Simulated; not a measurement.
# Al2H5, r2SCAN: a self-consistent calculation at fixed positions

Program: an electronic-structure code (development build), plane waves with its own PAW datasets. The cell is a crystal's, with a point defect. It was generated, and needn't be a real material.

## Input

Lengths are in Å, energies in eV and positions fractional. Keys for the starting density, mixing and convergence are left out.

```yaml
crystal:
  lattice:
    - [2.200731, 3.7782, -0.061978]
    - [-2.289868, 3.829663, 0.009689]
    - [-0.033769, -2.562695, 3.973451]
  atoms:
    - { symbol: Al, position: [0.004385, 0.003189, 0.999195] }
    - { symbol: Al, position: [0.502127, 0.5093, 0.505615] }
    - { symbol: H, position: [0.895158, 0.618004, 0.765768] }
    - { symbol: H, position: [0.24728, 0.878217, 0.744259] }
    - { symbol: H, position: [0.610982, 0.243621, 0.751506] }
    - { symbol: H, position: [0.764132, 0.115498, 0.263874] }
    - { symbol: H, position: [0.38971, 0.735344, 0.243551] }
kpoints:
  mp_grid: { grid: [5, 5, 5], shift: [0.5, 0.0, 0.0] }
magnetization:
  spin_polarized: false
scf:
  occupations: { method: fermi_dirac }
hamiltonian:
  pseudopotentials: { kind: paw }
  xc: r2scan
total_charge: 1
basis:
  ecutwfc: 500
```

## Result

- Free energy: -1162.4676 eV per cell, -166.0668 eV per atom (its zero depends on the PAW datasets)
- Energy extrapolated to zero smearing: -1162.4652 eV per cell
- Valence electrons: 10
- k-points at the start of the run: 63
- Spin: not polarised

Electrons near each atom are the smooth valence density's integral over a sphere (radii in Å: Al 1.40, H 0.66). The spheres may overlap, only waves up to 11 Å⁻¹ are summed, and the values aren't ionic charges.

| Atom | Electrons |
|---|---|
| Al 1 | 2.06 |
| Al 2 | 2.04 |
| H 3 | 0.72 |
| H 4 | 0.71 |
| H 5 | 0.70 |
| H 6 | 0.68 |
| H 7 | 0.71 |

Long-wave Fourier components of the smooth valence density, as its integral over the cell times exp(-iG·r), in electrons:

| h k l | d, Å | Re | Im |
|---|---|---|---|
| 0 0 1 | 3.954 | 0.02 | 1.10 |
| 0 1 0 | 3.733 | 0.65 | 0.81 |
| 1 1 -1 | 3.636 | 0.03 | 1.09 |
| 1 0 0 | 3.605 | -0.61 | 0.69 |
| 1 0 -1 | 3.267 | 0.95 | -0.70 |
| 0 1 -1 | 3.231 | 0.85 | 0.67 |
| 1 1 0 | 3.181 | 2.54 | 0.04 |
| 0 1 1 | 2.386 | -0.01 | -0.34 |
| 1 1 -2 | 2.355 | -1.06 | 0.03 |
| 1 0 1 | 2.306 | 0.11 | 0.49 |
| 1 -1 0 | 2.244 | -1.67 | -0.64 |
| 1 2 -1 | 2.230 | -1.16 | -0.56 |
| 2 1 -1 | 2.186 | -1.27 | 0.48 |
| 1 0 -2 | 2.048 | 0.57 | -0.48 |

This state isn't known to be the ground state.
